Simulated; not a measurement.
# Na2Be2As2Rb3B3, r2SCAN: a self-consistent calculation at fixed positions

Program: an electronic-structure code (development build), plane waves with its own PAW datasets. The cell is a stack of two films. It was generated, and needn't be a real material.

## Input

Lengths are in Å, energies in eV and positions fractional. Keys for the starting density, mixing and convergence are left out.

```yaml
crystal:
  lattice:
    - [3.889498, -0.111966, 0.005068]
    - [-1.847782, -3.350643, -0.091363]
    - [0.025721, 0.520543, 19.966813]
  atoms:
    - { symbol: Na, position: [0.23101, 0.234344, 0.261853] }
    - { symbol: Na, position: [0.270621, 0.289923, 0.051659] }
    - { symbol: Be, position: [0.930435, 0.581311, 0.152778] }
    - { symbol: Be, position: [0.592285, 0.923455, 0.366609] }
    - { symbol: As, position: [0.934926, 0.595212, 0.363454] }
    - { symbol: As, position: [0.575134, 0.923627, 0.159088] }
    - { symbol: Rb, position: [0.796161, 0.742524, 0.488875] }
    - { symbol: Rb, position: [0.157448, 0.417644, 0.673378] }
    - { symbol: Rb, position: [0.460693, 0.093702, 0.844759] }
    - { symbol: B, position: [0.500611, 0.11146, 0.579204] }
    - { symbol: B, position: [0.79168, 0.754736, 0.755103] }
    - { symbol: B, position: [0.158691, 0.424041, 0.935568] }
kpoints:
  mp_grid: { grid: [5, 5, 1], shift: [0.5, 0.0, 0.5] }
magnetization:
  spin_polarized: false
scf:
  occupations: { method: fermi_dirac }
  lower_state_search: "off"
hamiltonian:
  pseudopotentials: { kind: paw }
  xc: r2scan
basis:
  ecutwfc: 500
```

## Result

- Free energy: -23183.3632 eV per cell, -1931.9469 eV per atom (its zero depends on the PAW datasets)
- Energy extrapolated to zero smearing: -23183.2385 eV per cell
- Valence electrons: 88
- k-points at the start of the run: 13
- Spin: not polarised

Electrons near each atom are the smooth valence density's integral over a sphere (radii in Å: Na 1.40, Be 1.31, As 1.40, Rb 1.40, B 1.15). The spheres may overlap, only waves up to 11 Å⁻¹ are summed, and the values aren't ionic charges.

| Atom | Electrons |
|---|---|
| Na 1 | 8.32 |
| Na 2 | 8.30 |
| Be 3 | 1.88 |
| Be 4 | 1.91 |
| As 5 | 14.36 |
| As 6 | 14.28 |
| Rb 7 | 7.63 |
| Rb 8 | 7.59 |
| Rb 9 | 7.57 |
| B 10 | 2.17 |
| B 11 | 2.21 |
| B 12 | 2.08 |

Long-wave Fourier components of the smooth valence density, as its integral over the cell times exp(-iG·r), in electrons:

| h k l | d, Å | Re | Im |
|---|---|---|---|
| 0 0 1 | 19.946 | -1.79 | -18.5 |
| 0 0 2 | 9.973 | -9.50 | -0.79 |
| 0 0 3 | 6.649 | -2.43 | -7.83 |
| 0 0 4 | 4.987 | -13.0 | 0.08 |
| 0 0 5 | 3.989 | -1.29 | 3.11 |
| 1 0 0 | 3.459 | -0.70 | -4.06 |
| 1 0 -1 | 3.421 | -18.0 | -9.20 |
| 0 1 0 | 3.399 | -0.89 | -2.14 |
| 1 0 1 | 3.396 | -12.4 | -12.4 |
| 0 1 -1 | 3.380 | 6.67 | -10.4 |
| 0 0 6 | 3.324 | 15.9 | -10.7 |
| 0 1 1 | 3.322 | 14.8 | -13.6 |
| 1 -1 0 | 3.292 | 2.22 | 0.48 |
| 1 0 -2 | 3.291 | 6.70 | -10.5 |

This state isn't known to be the ground state.
